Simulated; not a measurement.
# Br2Ba2Co2, r2SCAN50: a self-consistent calculation at fixed positions

Program: an electronic-structure code (development build), plane waves with its own PAW datasets. The cell is a known structure type with other elements put in, at an estimated volume. It was generated, and needn't be a real material.

## Input

Lengths are in Å, energies in eV and positions fractional. Keys for the starting density, mixing and convergence are left out.

```yaml
crystal:
  lattice:
    - [4.553287, 0.0, 0.0]
    - [0.0, 4.553287, 0.0]
    - [0.0, 0.0, 7.500385]
  atoms:
    - { symbol: Br, position: [0.25, 0.25, 0.6526] }
    - { symbol: Br, position: [0.75, 0.75, 0.3474] }
    - { symbol: Ba, position: [0.25, 0.25, 0.2091] }
    - { symbol: Ba, position: [0.75, 0.75, 0.7909] }
    - { symbol: Co, position: [0.75, 0.25, 0.0] }
    - { symbol: Co, position: [0.25, 0.75, 0.0] }
kpoints:
  mp_grid: { grid: [2, 2, 1], shift: [0, 0, 0] }
magnetization:
  spin_polarized: false
scf:
  occupations: { method: fermi_dirac }
hamiltonian:
  pseudopotentials: { kind: paw }
  xc: r2scan50
basis:
  ecutwfc: 500
```

## Result

The hybrid ran on the mesh above. Its free energy and density were then corrected to a 4×4×3 mesh, by adding the change that an r2SCAN run showed between the two meshes.

- Free energy: -27762.9569 eV per cell, -4627.1595 eV per atom (its zero depends on the PAW datasets)
- Valence electrons: 68
- k-points at the start of the run: 3
- Spin: not polarised

Electrons near each atom are the smooth valence density's integral over a sphere (radii in Å: Br 1.40, Ba 1.40, Co 1.39). The spheres may overlap, only waves up to 11 Å⁻¹ are summed, and the values aren't ionic charges.

| Atom | Electrons |
|---|---|
| Br 1 | 6.08 |
| Br 2 | 6.08 |
| Ba 3 | 7.48 |
| Ba 4 | 7.48 |
| Co 5 | 16.53 |
| Co 6 | 16.53 |

Long-wave Fourier components of the smooth valence density, as its integral over the cell times exp(-iG·r), in electrons:

| h k l | d, Å | Re | Im |
|---|---|---|---|
| 0 0 1 | 7.500 | 29.5 | 0.00 |
| 0 1 1 | 3.892 | -2.82 | 0.00 |
| 0 1 -1 | 3.892 | 2.82 | 0.00 |
| 1 0 1 | 3.892 | -2.82 | 0.00 |
| 1 0 -1 | 3.892 | 2.82 | 0.00 |
| 0 0 2 | 3.750 | 17.1 | 0.00 |
| 1 1 0 | 3.220 | 12.3 | 0.00 |
| 1 -1 0 | 3.220 | -12.3 | 0.00 |
| 1 1 1 | 2.959 | 27.0 | 0.00 |
| 1 1 -1 | 2.959 | 27.0 | 0.00 |
| 1 -1 1 | 2.959 | -27.0 | 0.00 |
| 1 -1 -1 | 2.959 | -27.0 | 0.00 |
| 0 1 2 | 2.895 | -8.16 | 0.00 |
| 0 1 -2 | 2.895 | 8.16 | 0.00 |

A later search on this cell and these settings reached a state 458 meV per atom lower, so the state above isn't the ground state.
